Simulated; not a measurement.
# Ti2O6Ba2, PBE: a self-consistent calculation at fixed positions

Program: an electronic-structure code (development build), plane waves with its own PAW datasets. The cell matches entry 1525437 of the Crystallography Open Database, at 1.023 times its volume per atom.

## Input

Lengths are in Å, energies in eV and positions fractional. Keys for the starting density, mixing and convergence are left out.

```yaml
crystal:
  lattice:
    - [4.02171498, 0.0, 4.05546857]
    - [0.0, 4.02171498, 0.0]
    - [4.02171498, 0.0, -4.05546857]
  atoms:
    - { symbol: Ti, position: [0.005, 0.5, 0.495] }
    - { symbol: Ti, position: [0.505, 0.5, 0.995] }
    - { symbol: O, position: [0.4895, 0.0, 0.0105] }
    - { symbol: O, position: [0.9895, 0.0, 0.5105] }
    - { symbol: O, position: [0.2395, 0.5, 0.7605] }
    - { symbol: O, position: [0.7395, 0.5, 0.2605] }
    - { symbol: O, position: [0.239, 0.5, 0.261] }
    - { symbol: O, position: [0.739, 0.5, 0.761] }
    - { symbol: Ba, position: [0.0, 0.0, 0.0] }
    - { symbol: Ba, position: [0.5, 0.0, 0.5] }
kpoints:
  mp_grid: { grid: [3, 5, 3], shift: [0.0, 0.0, 0.0] }
magnetization:
  spin_polarized: false
scf:
  occupations: { method: fermi_dirac }
hamiltonian:
  pseudopotentials: { kind: paw }
  xc: pbe
basis:
  ecutwfc: 420
```

## Result

- Free energy: -20319.1683 eV per cell, -2031.9168 eV per atom (its zero depends on the PAW datasets)
- Energy extrapolated to zero smearing: -20319.1683 eV per cell
- Valence electrons: 80
- k-points at the start of the run: 12
- Spin: not polarised

Electrons near each atom are the smooth valence density's integral over a sphere (radii in Å: Ti 1.40, O 0.95, Ba 1.40). The spheres may overlap, only waves up to 11 Å⁻¹ are summed, and the values aren't ionic charges.

| Atom | Electrons |
|---|---|
| Ti 1 | 11.64 |
| Ti 2 | 11.64 |
| O 3 | 5.69 |
| O 4 | 5.69 |
| O 5 | 5.69 |
| O 6 | 5.69 |
| O 7 | 5.69 |
| O 8 | 5.69 |
| Ba 9 | 7.44 |
| Ba 10 | 7.44 |

Long-wave Fourier components of the smooth valence density, as its integral over the cell times exp(-iG·r), in electrons:

| h k l | d, Å | Re | Im |
|---|---|---|---|
| 1 0 -1 | 4.056 | -17.0 | -0.18 |
| 0 1 0 | 4.022 | -17.0 | 0.00 |
| 1 0 1 | 4.022 | -17.0 | 0.00 |
| 0 0 2 | 2.856 | 11.3 | 2.12 |
| 1 1 -1 | 2.856 | 11.3 | -2.12 |
| 1 -1 -1 | 2.856 | 11.3 | -2.12 |
| 2 0 0 | 2.856 | 11.3 | -2.12 |
| 1 1 1 | 2.844 | 11.2 | 0.00 |
| 1 -1 1 | 2.844 | 11.2 | 0.00 |
| 0 1 2 | 2.328 | 14.1 | -3.70 |
| 0 1 -2 | 2.328 | 14.1 | 3.70 |
| 2 1 0 | 2.328 | 14.1 | 3.70 |
| 2 -1 0 | 2.328 | 14.1 | 3.70 |
| 2 0 -2 | 2.028 | 29.5 | 3.76 |

This state isn't known to be the ground state.
